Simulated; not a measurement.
# Cs2SbAgCl5Br, a composed functional: a self-consistent calculation at fixed positions

Program: an electronic-structure code (development build), plane waves with its own PAW datasets. The cell is a crystal's, with a point defect. It was generated, and needn't be a real material.

## Input

Lengths are in Å, energies in eV and positions fractional. Keys for the starting density, mixing and convergence are left out.

```yaml
crystal:
  lattice:
    - [0.020492, 5.374379, 5.386739]
    - [5.368658, 0.018888, 5.388343]
    - [5.403266, 5.410591, -0.01572]
  atoms:
    - { symbol: Cs, position: [0.222588, 0.234463, 0.287935] }
    - { symbol: Cs, position: [0.755069, 0.772108, 0.740789] }
    - { symbol: Sb, position: [0.006212, 0.931107, 0.001859] }
    - { symbol: Ag, position: [0.54167, 0.497446, 0.476808] }
    - { symbol: Cl, position: [0.748883, 0.21374, 0.290131] }
    - { symbol: Cl, position: [0.264428, 0.732407, 0.256829] }
    - { symbol: Cl, position: [0.242589, 0.744269, 0.727467] }
    - { symbol: Br, position: [0.7719, 0.250766, 0.759239] }
    - { symbol: Cl, position: [0.259974, 0.220094, 0.715325] }
    - { symbol: Cl, position: [0.793053, 0.719939, 0.24585] }
kpoints:
  mp_grid: { grid: [3, 3, 3], shift: [0.5, 0.0, 0.0] }
magnetization:
  spin_polarized: false
scf:
  occupations: { method: fermi_dirac }
  lower_state_search: "off"
hamiltonian:
  pseudopotentials: { kind: paw }
  xc: { exchange: { pbe: 0.29, rpbe: 0.71 }, correlation: pbe }
basis:
  ecutwfc: 420
```

## Result

- Free energy: -33651.8065 eV per cell, -3365.1806 eV per atom (its zero depends on the PAW datasets)
- Energy extrapolated to zero smearing: -33651.8064 eV per cell
- Valence electrons: 94
- k-points at the start of the run: 14
- Spin: not polarised

Electrons near each atom are the smooth valence density's integral over a sphere (radii in Å: Cs 1.40, Sb 1.40, Ag 1.40, Cl 1.28, Br 1.40). The spheres may overlap, only waves up to 11 Å⁻¹ are summed, and the values aren't ionic charges.

| Atom | Electrons |
|---|---|
| Cs 1 | 6.70 |
| Cs 2 | 6.70 |
| Sb 3 | 12.95 |
| Ag 4 | 17.93 |
| Cl 5 | 6.22 |
| Cl 6 | 6.21 |
| Cl 7 | 6.24 |
| Br 8 | 6.15 |
| Cl 9 | 6.20 |
| Cl 10 | 6.35 |

Long-wave Fourier components of the smooth valence density, as its integral over the cell times exp(-iG·r), in electrons:

| h k l | d, Å | Re | Im |
|---|---|---|---|
| 0 0 1 | 6.251 | -9.57 | -2.72 |
| 1 1 1 | 6.227 | -4.14 | 5.87 |
| 0 1 0 | 6.198 | -3.39 | 5.12 |
| 1 0 0 | 6.195 | -0.68 | 3.33 |
| 1 1 0 | 5.395 | 26.2 | 0.94 |
| 1 0 1 | 5.383 | 27.7 | -1.28 |
| 0 1 1 | 5.375 | 25.7 | 11.6 |
| 1 1 2 | 3.823 | 24.0 | 6.54 |
| 0 1 -1 | 3.817 | 23.0 | 3.27 |
| 1 0 -1 | 3.813 | 22.7 | -3.35 |
| 2 1 1 | 3.805 | 23.7 | 1.77 |
| 1 2 1 | 3.803 | 21.2 | 0.17 |
| 1 -1 0 | 3.784 | 22.7 | -8.61 |
| 1 1 -1 | 3.260 | -3.92 | 9.39 |

This state isn't known to be the ground state.
